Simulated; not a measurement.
# F6ZrK2, RPBE: a self-consistent calculation at fixed positions

Program: an electronic-structure code (development build), plane waves with its own PAW datasets. The cell is a known structure type with other elements put in, at an estimated volume. It was generated, and needn't be a real material.

## Input

Lengths are in Å, energies in eV and positions fractional. Keys for the starting density, mixing and convergence are left out.

```yaml
crystal:
  lattice:
    - [5.6713, 0.0, 0.0]
    - [-2.83565, 4.911494, 0.0]
    - [0.0, 0.0, 4.620397]
  atoms:
    - { symbol: F, position: [0.156, 0.844, 0.244] }
    - { symbol: F, position: [0.156, 0.312, 0.244] }
    - { symbol: F, position: [0.688, 0.844, 0.244] }
    - { symbol: F, position: [0.844, 0.156, 0.756] }
    - { symbol: F, position: [0.312, 0.156, 0.756] }
    - { symbol: F, position: [0.844, 0.688, 0.756] }
    - { symbol: Zr, position: [0.0, 0.0, 0.0] }
    - { symbol: K, position: [0.3333, 0.6667, 0.7] }
    - { symbol: K, position: [0.6667, 0.3333, 0.3] }
kpoints:
  mp_grid: { grid: [4, 4, 4], shift: [0.0, 0.0, 0.5] }
magnetization:
  spin_polarized: false
scf:
  occupations: { method: cold, width: 0.0234 }
  lower_state_search: "off"
hamiltonian:
  pseudopotentials: { kind: paw }
  xc: rpbe
basis:
  ecutwfc: 420
```

## Result

- Free energy: -12149.4291 eV per cell, -1349.9366 eV per atom (its zero depends on the PAW datasets)
- Energy extrapolated to zero smearing: -12149.4291 eV per cell
- Valence electrons: 72
- k-points at the start of the run: 20
- Spin: not polarised

Electrons near each atom are the smooth valence density's integral over a sphere (radii in Å: F 0.96, Zr 1.40, K 1.40). The spheres may overlap, only waves up to 11 Å⁻¹ are summed, and the values aren't ionic charges.

| Atom | Electrons |
|---|---|
| F 1 | 6.81 |
| F 2 | 6.81 |
| F 3 | 6.81 |
| F 4 | 6.81 |
| F 5 | 6.81 |
| F 6 | 6.81 |
| Zr 7 | 11.57 |
| K 8 | 7.84 |
| K 9 | 7.84 |

Long-wave Fourier components of the smooth valence density, as the integral over the cell of the density times exp(-iG·r), in electrons:

| h k l | d, Å | Re | Im |
|---|---|---|---|
| 0 1 0 | 4.912 | 11.3 | 0.00 |
| 1 0 0 | 4.912 | 11.3 | 0.00 |
| 1 -1 0 | 4.912 | 11.3 | 0.00 |
| 0 0 1 | 4.620 | 5.62 | 0.00 |
| 0 1 1 | 3.365 | 8.07 | 0.00 |
| 0 1 -1 | 3.365 | 9.20 | 0.00 |
| 1 0 1 | 3.365 | 9.20 | 0.00 |
| 1 0 -1 | 3.365 | 8.07 | 0.00 |
| 1 -1 1 | 3.365 | 8.08 | 0.00 |
| 1 -1 -1 | 3.365 | 9.19 | 0.00 |
| 1 1 0 | 2.836 | 4.88 | 0.00 |
| 1 -2 0 | 2.836 | 4.88 | 0.00 |
| 2 -1 0 | 2.836 | 4.88 | 0.00 |
| 0 2 0 | 2.456 | -13.8 | 0.00 |

This state isn't known to be the ground state.
